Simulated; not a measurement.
# Ca4Ti4N8, a composed functional: a self-consistent calculation at fixed positions

Program: an electronic-structure code (development build), plane waves with its own PAW datasets. The cell is strained, with displaced atoms. It was generated, and needn't be a real material.

## Input

Lengths are in Å, energies in eV and positions fractional. Keys for the starting density, mixing and convergence are left out.

```yaml
crystal:
  lattice:
    - [3.839895, 0.013819, -0.011468]
    - [0.025372, 7.053099, -0.014506]
    - [-0.021974, -0.015139, 7.315323]
  atoms:
    - { symbol: Ca, position: [0.094683, 0.98904, 0.835369] }
    - { symbol: Ca, position: [0.099438, 0.50809, 0.871473] }
    - { symbol: Ca, position: [0.581513, 0.256393, 0.149551] }
    - { symbol: Ca, position: [0.597363, 0.739556, 0.145156] }
    - { symbol: Ti, position: [0.063303, 0.97792, 0.409002] }
    - { symbol: Ti, position: [0.069454, 0.482756, 0.416282] }
    - { symbol: Ti, position: [0.589848, 0.223879, 0.58896] }
    - { symbol: Ti, position: [0.594449, 0.743473, 0.573236] }
    - { symbol: "N", position: [0.57649, 0.98994, 0.460925] }
    - { symbol: "N", position: [0.615807, 0.492874, 0.460627] }
    - { symbol: "N", position: [0.076091, 0.243954, 0.521954] }
    - { symbol: "N", position: [0.069851, 0.762204, 0.524873] }
    - { symbol: "N", position: [0.153247, 0.021632, 0.151969] }
    - { symbol: "N", position: [0.129396, 0.485268, 0.181176] }
    - { symbol: "N", position: [0.634412, 0.246252, 0.846674] }
    - { symbol: "N", position: [0.617797, 0.766406, 0.833488] }
kpoints:
  mp_grid: { grid: [5, 3, 3], shift: [0.0, 0.5, 0.5] }
magnetization:
  spin_polarized: false
scf:
  occupations: { method: fermi_dirac }
  lower_state_search: "off"
hamiltonian:
  pseudopotentials: { kind: paw }
  xc:
    exchange: { pbe: { weight: 1.0, kappa: 0.826, mu: 0.1918 } }
    correlation: pbe
basis:
  ecutwfc: 420
```

## Result

- Free energy: -20282.6593 eV per cell, -1267.6662 eV per atom (its zero depends on the PAW datasets)
- Energy extrapolated to zero smearing: -20282.6590 eV per cell
- Valence electrons: 128
- k-points at the start of the run: 23
- Spin: not polarised

Electrons near each atom are the smooth valence density's integral over a sphere (radii in Å: Ca 1.40, Ti 1.40, N 1.02). The spheres may overlap, only waves up to 11 Å⁻¹ are summed, and the values aren't ionic charges.

| Atom | Electrons |
|---|---|
| Ca 1 | 8.66 |
| Ca 2 | 8.60 |
| Ca 3 | 8.73 |
| Ca 4 | 8.61 |
| Ti 5 | 12.60 |
| Ti 6 | 12.86 |
| Ti 7 | 12.14 |
| Ti 8 | 12.40 |
| N 9 | 5.18 |
| N 10 | 5.13 |
| N 11 | 5.12 |
| N 12 | 5.24 |
| N 13 | 4.79 |
| N 14 | 5.00 |
| N 15 | 4.83 |
| N 16 | 4.85 |

Long-wave Fourier components of the smooth valence density, as its integral over the cell times exp(-iG·r), in electrons:

| h k l | d, Å | Re | Im |
|---|---|---|---|
| 0 0 1 | 7.315 | -24.7 | -2.01 |
| 0 1 0 | 7.053 | 1.53 | 0.38 |
| 0 1 -1 | 5.088 | -0.98 | -4.10 |
| 0 1 1 | 5.067 | -3.14 | 2.01 |
| 1 0 0 | 3.840 | 1.08 | 2.39 |
| 0 0 2 | 3.658 | 16.4 | 2.31 |
| 0 2 0 | 3.526 | -0.13 | 2.08 |
| 1 0 -1 | 3.408 | 2.73 | 0.59 |
| 1 0 1 | 3.392 | -7.29 | -7.24 |
| 1 1 0 | 3.383 | -1.82 | -0.04 |
| 1 -1 0 | 3.362 | -0.21 | -0.78 |
| 0 1 -2 | 3.252 | 0.64 | 2.45 |
| 0 1 2 | 3.241 | -3.20 | 0.27 |
| 0 2 -1 | 3.182 | -2.37 | 9.70 |

This state isn't known to be the ground state.
